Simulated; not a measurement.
# Zn3Te4Zr, r2SCAN: a self-consistent calculation at fixed positions

Program: an electronic-structure code (development build), plane waves with its own PAW datasets. The cell is a stack of two films. It was generated, and needn't be a real material.

## Input

Lengths are in Å, energies in eV and positions fractional. Keys for the starting density, mixing and convergence are left out.

```yaml
crystal:
  lattice:
    - [3.986436, 0.100535, -0.044238]
    - [1.906151, -3.476864, -0.057024]
    - [-0.171747, 0.156478, 15.421308]
  atoms:
    - { symbol: Zn, position: [0.965198, 0.249434, 0.099563] }
    - { symbol: Zn, position: [0.411296, 0.44822, 0.363208] }
    - { symbol: Zn, position: [0.779027, 0.835195, 0.597026] }
    - { symbol: Te, position: [0.337178, 0.545887, 0.164809] }
    - { symbol: Te, position: [0.706456, 0.896696, 0.401054] }
    - { symbol: Te, position: [0.996954, 0.178443, 0.664567] }
    - { symbol: Zr, position: [0.793904, 0.232849, 0.822893] }
    - { symbol: Te, position: [0.182853, 0.567665, 0.913338] }
kpoints:
  mp_grid: { grid: [5, 5, 2], shift: [0.0, 0.0, 0.0] }
magnetization:
  spin_polarized: false
scf:
  occupations: { method: fermi_dirac }
  lower_state_search: "off"
hamiltonian:
  pseudopotentials: { kind: paw }
  xc: r2scan
basis:
  ecutwfc: 500
```

## Result

- Free energy: -42150.3113 eV per cell, -5268.7889 eV per atom (its zero depends on the PAW datasets)
- Energy extrapolated to zero smearing: -42150.2566 eV per cell
- Valence electrons: 112
- k-points at the start of the run: 26
- Spin: not polarised

Electrons near each atom are the smooth valence density's integral over a sphere (radii in Å: Zn 1.40, Te 1.40, Zr 1.40). The spheres may overlap, only waves up to 11 Å⁻¹ are summed, and the values aren't ionic charges.

| Atom | Electrons |
|---|---|
| Zn 1 | 11.29 |
| Zn 2 | 11.82 |
| Zn 3 | 11.53 |
| Te 4 | 14.29 |
| Te 5 | 14.58 |
| Te 6 | 14.56 |
| Zr 7 | 10.20 |
| Te 8 | 14.35 |

Long-wave Fourier components of the smooth valence density, as its integral over the cell times exp(-iG·r), in electrons:

| h k l | d, Å | Re | Im |
|---|---|---|---|
| 0 0 1 | 15.416 | -2.01 | 0.31 |
| 0 0 2 | 7.708 | -3.22 | -0.60 |
| 0 0 3 | 5.139 | 2.24 | -6.55 |
| 0 0 4 | 3.854 | -53.7 | 13.5 |
| 1 0 0 | 3.544 | 11.3 | 4.48 |
| 0 1 0 | 3.523 | -9.94 | -6.80 |
| 1 0 -1 | 3.461 | 19.9 | -41.9 |
| 0 1 -1 | 3.450 | -26.8 | -22.3 |
| 1 0 1 | 3.446 | -1.05 | 0.08 |
| 0 1 1 | 3.419 | -14.0 | 2.64 |
| 1 1 0 | 3.394 | 11.7 | 17.3 |
| 1 1 -1 | 3.336 | 4.50 | -3.66 |
| 1 1 1 | 3.295 | 24.1 | -6.01 |
| 1 0 -2 | 3.232 | 0.72 | 22.1 |

This state isn't known to be the ground state.
